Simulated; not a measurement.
# Ca2S3Mn, r2SCAN: a self-consistent calculation at fixed positions

Program: an electronic-structure code (development build), plane waves with its own PAW datasets. The cell is a stack of two films. It was generated, and needn't be a real material.

## Input

Lengths are in Å, energies in eV and positions fractional. Keys for the starting density, mixing and convergence are left out.

```yaml
crystal:
  lattice:
    - [3.915129, -0.017698, 0.004171]
    - [-0.017698, 3.943905, -0.009283]
    - [0.009075, -0.020197, 8.638935]
  atoms:
    - { symbol: Ca, position: [0.74451, 0.72384, 0.181273] }
    - { symbol: Ca, position: [0.210341, 0.235029, 0.497367] }
    - { symbol: S, position: [0.208008, 0.224357, 0.165977] }
    - { symbol: S, position: [0.735602, 0.719557, 0.511729] }
    - { symbol: Mn, position: [0.791266, 0.668224, 0.743525] }
    - { symbol: S, position: [0.806391, 0.178588, 0.915402] }
kpoints:
  mp_grid: { grid: [5, 5, 2], shift: [0.0, 0.0, 0.5] }
magnetization:
  spin_polarized: false
scf:
  occupations: { method: cold, width: 0.0958 }
  lower_state_search: "off"
hamiltonian:
  pseudopotentials: { kind: paw }
  xc: r2scan
basis:
  ecutwfc: 500
```

## Result

- Free energy: -10270.0284 eV per cell, -1711.6714 eV per atom (its zero depends on the PAW datasets)
- Energy extrapolated to zero smearing: -10270.0272 eV per cell
- Valence electrons: 53
- k-points at the start of the run: 25
- Spin: not polarised

Electrons near each atom are the smooth valence density's integral over a sphere (radii in Å: Ca 1.40, S 1.32, Mn 1.40). The spheres may overlap, only waves up to 11 Å⁻¹ are summed, and the values aren't ionic charges.

| Atom | Electrons |
|---|---|
| Ca 1 | 8.48 |
| Ca 2 | 8.49 |
| S 3 | 5.41 |
| S 4 | 5.71 |
| Mn 5 | 14.52 |
| S 6 | 5.19 |

Long-wave Fourier components of the smooth valence density, as its integral over the cell times exp(-iG·r), in electrons:

| h k l | d, Å | Re | Im |
|---|---|---|---|
| 0 0 1 | 8.639 | -3.79 | 4.26 |
| 0 0 2 | 4.319 | -5.90 | -6.83 |
| 0 1 0 | 3.944 | -4.81 | 6.83 |
| 1 0 0 | 3.915 | 6.43 | 15.1 |
| 0 1 -1 | 3.594 | 7.45 | 5.31 |
| 0 1 1 | 3.581 | -4.59 | -3.60 |
| 1 0 1 | 3.569 | -10.1 | 8.82 |
| 1 0 -1 | 3.563 | 9.93 | 3.12 |
| 0 1 -2 | 2.919 | 0.65 | -16.9 |
| 0 1 2 | 2.906 | 11.1 | -13.2 |
| 1 0 2 | 2.904 | 0.12 | -13.6 |
| 1 0 -2 | 2.898 | -2.77 | -13.9 |
| 0 0 3 | 2.880 | -14.5 | -5.79 |
| 1 -1 0 | 2.791 | 20.6 | -5.18 |

This state isn't known to be the ground state.
